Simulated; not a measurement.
# P4Cu8Li, r2SCAN +U: a self-consistent calculation at fixed positions

Program: an electronic-structure code (development build), plane waves with its own PAW datasets. The cell is a known structure type with other elements put in, at an estimated volume. It was generated, and needn't be a real material.

## Input

Lengths are in Å, energies in eV and positions fractional. Keys for the starting density, mixing and convergence are left out.

```yaml
crystal:
  lattice:
    - [0.0, 0.0, 3.730557]
    - [4.902248, -4.902248, 1.865279]
    - [4.902248, 4.902248, -1.865279]
  atoms:
    - { symbol: P, position: [0.4259, 0.8085, 0.6603] }
    - { symbol: P, position: [0.2344, 0.3397, 0.8085] }
    - { symbol: P, position: [0.5741, 0.1915, 0.3397] }
    - { symbol: P, position: [0.7656, 0.6603, 0.1915] }
    - { symbol: Cu, position: [0.664, 0.5626, 0.8906] }
    - { symbol: Cu, position: [0.2266, 0.1094, 0.5626] }
    - { symbol: Cu, position: [0.336, 0.4374, 0.1094] }
    - { symbol: Cu, position: [0.7734, 0.8906, 0.4374] }
    - { symbol: Cu, position: [0.3651, 0.6503, 0.3805] }
    - { symbol: Cu, position: [0.0154, 0.6195, 0.6503] }
    - { symbol: Cu, position: [0.6349, 0.3497, 0.6195] }
    - { symbol: Cu, position: [0.9846, 0.3805, 0.3497] }
    - { symbol: Li, position: [0.0, 0.0, 0.0] }
kpoints:
  mp_grid: { grid: [5, 3, 3], shift: [0.5, 0.0, 0.0] }
magnetization:
  spin_polarized: false
scf:
  occupations: { method: fermi_dirac }
  lower_state_search: "off"
hamiltonian:
  pseudopotentials: { kind: paw }
  xc: r2scan
  hubbard:
    projectors: all-electron-ortho-atomic
    sites: [{ species: Cu, l: d, u_eff: 2.96 }]
basis:
  ecutwfc: 500
```

## Result

- Free energy: -56289.9607 eV per cell, -4329.9970 eV per atom (its zero depends on the PAW datasets)
- Energy extrapolated to zero smearing: -56289.9009 eV per cell
- Valence electrons: 175
- k-points at the start of the run: 23
- Spin: not polarised

Electrons near each atom are the smooth valence density's integral over a sphere (radii in Å: P 1.39, Cu 1.40, Li 1.40). The spheres may overlap, only waves up to 11 Å⁻¹ are summed, and the values aren't ionic charges.

| Atom | Electrons |
|---|---|
| P 1 | 5.05 |
| P 2 | 5.05 |
| P 3 | 5.05 |
| P 4 | 5.05 |
| Cu 5 | 19.10 |
| Cu 6 | 19.10 |
| Cu 7 | 19.10 |
| Cu 8 | 19.10 |
| Cu 9 | 19.25 |
| Cu 10 | 19.25 |
| Cu 11 | 19.25 |
| Cu 12 | 19.25 |
| Li 13 | 2.19 |

Eigenvalues of the Hubbard occupation matrices (for one spin):

- Cu 5 3d: 0.96 0.98 0.98 0.98 0.99
- Cu 6 3d: 0.96 0.98 0.98 0.98 0.99
- Cu 7 3d: 0.96 0.98 0.98 0.98 0.99
- Cu 8 3d: 0.96 0.98 0.98 0.98 0.99
- Cu 9 3d: 0.96 0.96 0.99 0.99 0.99
- Cu 10 3d: 0.96 0.96 0.99 0.99 0.99
- Cu 11 3d: 0.96 0.96 0.99 0.99 0.99
- Cu 12 3d: 0.96 0.96 0.99 0.99 0.99

Long-wave Fourier components of the smooth valence density, as its integral over the cell times exp(-iG·r), in electrons:

| h k l | d, Å | Re | Im |
|---|---|---|---|
| 0 0 1 | 6.933 | -51.6 | 0.00 |
| 0 1 0 | 6.933 | -51.6 | 0.00 |
| 0 1 -1 | 4.902 | -19.9 | 0.00 |
| 0 1 1 | 4.902 | -19.9 | 0.00 |
| 1 0 0 | 3.487 | -2.99 | 0.00 |
| 1 0 -1 | 3.487 | -2.99 | 0.00 |
| 1 1 0 | 3.487 | -2.99 | 0.00 |
| 1 1 -1 | 3.487 | -2.99 | 0.00 |
| 0 0 2 | 3.466 | 16.7 | 0.00 |
| 0 2 0 | 3.466 | 16.7 | 0.00 |
| 0 1 2 | 3.100 | -4.83 | 0.00 |
| 0 1 -2 | 3.100 | 42.8 | 0.00 |
| 0 2 1 | 3.100 | 42.8 | 0.00 |
| 0 2 -1 | 3.100 | -4.83 | 0.00 |

This state isn't known to be the ground state.
